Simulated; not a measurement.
# Mg4I7, PBE: a self-consistent calculation at fixed positions

Program: an electronic-structure code (development build), plane waves with its own PAW datasets. The cell is a crystal's, with a point defect. It was generated, and needn't be a real material.

## Input

Lengths are in Å, energies in eV and positions fractional. Keys for the starting density, mixing and convergence are left out.

```yaml
crystal:
  lattice:
    - [8.324584, 0.01103, 0.05233]
    - [-4.15274, 7.003879, 0.093064]
    - [0.043482, 0.114395, 6.624887]
  atoms:
    - { symbol: Mg, position: [0.987076, 0.989935, 0.974724] }
    - { symbol: Mg, position: [0.995193, 0.512423, 0.019532] }
    - { symbol: Mg, position: [0.503218, 0.009195, 0.978131] }
    - { symbol: Mg, position: [0.516367, 0.459948, 0.988413] }
    - { symbol: I, position: [0.128742, 0.304189, 0.230456] }
    - { symbol: I, position: [0.222906, 0.867688, 0.245047] }
    - { symbol: I, position: [0.688502, 0.369521, 0.268459] }
    - { symbol: I, position: [0.692961, 0.886393, 0.29777] }
    - { symbol: I, position: [0.352872, 0.169125, 0.756656] }
    - { symbol: I, position: [0.83253, 0.179635, 0.717716] }
    - { symbol: I, position: [0.822828, 0.663303, 0.726692] }
kpoints:
  mp_grid: { grid: [3, 3, 3], shift: [0.5, 0.5, 0.0] }
magnetization:
  spin_polarized: false
scf:
  occupations: { method: fermi_dirac }
hamiltonian:
  pseudopotentials: { kind: paw }
  xc: pbe
total_charge: 2
basis:
  ecutwfc: 420
```

## Result

- Free energy: -60305.4768 eV per cell, -5482.3161 eV per atom (its zero depends on the PAW datasets)
- Energy extrapolated to zero smearing: -60305.3786 eV per cell
- Valence electrons: 157
- k-points at the start of the run: 14
- Spin: not polarised

Electrons near each atom are the smooth valence density's integral over a sphere (radii in Å: Mg 1.40, I 1.40). The spheres may overlap, only waves up to 11 Å⁻¹ are summed, and the values aren't ionic charges.

| Atom | Electrons |
|---|---|
| Mg 1 | 8.73 |
| Mg 2 | 8.73 |
| Mg 3 | 8.84 |
| Mg 4 | 8.85 |
| I 5 | 15.04 |
| I 6 | 15.07 |
| I 7 | 15.10 |
| I 8 | 14.97 |
| I 9 | 15.16 |
| I 10 | 15.04 |
| I 11 | 15.07 |

Long-wave Fourier components of the smooth valence density, as its integral over the cell times exp(-iG·r), in electrons:

| h k l | d, Å | Re | Im |
|---|---|---|---|
| 1 0 0 | 7.164 | 7.22 | 19.3 |
| 1 -1 0 | 7.149 | 1.59 | -16.7 |
| 0 1 0 | 7.006 | 12.6 | -19.9 |
| 0 0 1 | 6.622 | 26.9 | -12.6 |
| 1 0 1 | 4.933 | -10.9 | -8.45 |
| 0 1 1 | 4.897 | 6.94 | -1.02 |
| 1 -1 -1 | 4.874 | -14.2 | -16.8 |
| 1 -1 1 | 4.842 | 14.3 | 3.99 |
| 1 0 -1 | 4.795 | 12.2 | -10.3 |
| 0 1 -1 | 4.732 | -10.4 | -7.04 |
| 2 -1 0 | 4.162 | -10.6 | 15.6 |
| 1 1 0 | 4.077 | -12.8 | -7.35 |
| 1 -2 0 | 4.069 | -13.2 | 11.9 |
| 2 0 0 | 3.582 | -14.9 | -0.98 |

This state isn't known to be the ground state.
